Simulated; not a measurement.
# Mn4Y2, r2SCAN: a self-consistent calculation at fixed positions

Program: an electronic-structure code (development build), plane waves with its own PAW datasets. The cell is strained, with displaced atoms. It was generated, and needn't be a real material.

## Input

Lengths are in Å, energies in eV and positions fractional. Keys for the starting density, mixing and convergence are left out.

```yaml
crystal:
  lattice:
    - [-0.208062, 3.943433, 4.131113]
    - [3.649684, 0.033976, 3.889075]
    - [3.739454, 3.791165, -0.055794]
  atoms:
    - { symbol: Mn, position: [0.621468, 0.609694, 0.620891] }
    - { symbol: Mn, position: [0.123669, 0.612186, 0.638698] }
    - { symbol: Mn, position: [0.612117, 0.612205, 0.138428] }
    - { symbol: Mn, position: [0.624876, 0.138581, 0.619486] }
    - { symbol: "Y", position: [0.016714, 0.994306, 0.975315] }
    - { symbol: "Y", position: [0.246299, 0.251823, 0.263036] }
kpoints:
  mp_grid: { grid: [4, 4, 4], shift: [0.0, 0.5, 0.0] }
magnetization:
  spin_polarized: false
scf:
  occupations: { method: gaussian, width: 0.222 }
  lower_state_search: "off"
hamiltonian:
  pseudopotentials: { kind: paw }
  xc: r2scan
basis:
  ecutwfc: 500
```

## Result

- Free energy: -23330.1122 eV per cell, -3888.3520 eV per atom (its zero depends on the PAW datasets)
- Energy extrapolated to zero smearing: -23329.9983 eV per cell
- Valence electrons: 82
- k-points at the start of the run: 32
- Spin: not polarised

Electrons near each atom are the smooth valence density's integral over a sphere (radii in Å: Mn 1.40, Y 1.40). The spheres may overlap, only waves up to 11 Å⁻¹ are summed, and the values aren't ionic charges.

| Atom | Electrons |
|---|---|
| Mn 1 | 14.32 |
| Mn 2 | 14.27 |
| Mn 3 | 14.28 |
| Mn 4 | 14.32 |
| Y 5 | 8.85 |
| Y 6 | 8.86 |

Long-wave Fourier components of the smooth valence density, as its integral over the cell times exp(-iG·r), in electrons:

| h k l | d, Å | Re | Im |
|---|---|---|---|
| 1 0 0 | 4.722 | -11.0 | 8.58 |
| 0 0 1 | 4.485 | -11.5 | 10.9 |
| 1 1 1 | 4.398 | -10.8 | -8.66 |
| 0 1 0 | 4.356 | -13.3 | 7.41 |
| 1 1 0 | 4.026 | 3.31 | -0.40 |
| 1 0 1 | 3.846 | 1.97 | 0.75 |
| 0 1 1 | 3.789 | 1.93 | 1.92 |
| 1 0 -1 | 2.869 | 9.82 | -3.75 |
| 2 1 1 | 2.846 | 9.72 | -1.03 |
| 1 -1 0 | 2.738 | 9.22 | -1.37 |
| 0 1 -1 | 2.720 | 9.22 | 1.66 |
| 1 1 2 | 2.662 | 8.84 | -2.09 |
| 1 2 1 | 2.662 | 9.11 | 1.49 |
| 2 1 0 | 2.497 | 12.9 | 19.6 |

This state isn't known to be the ground state.
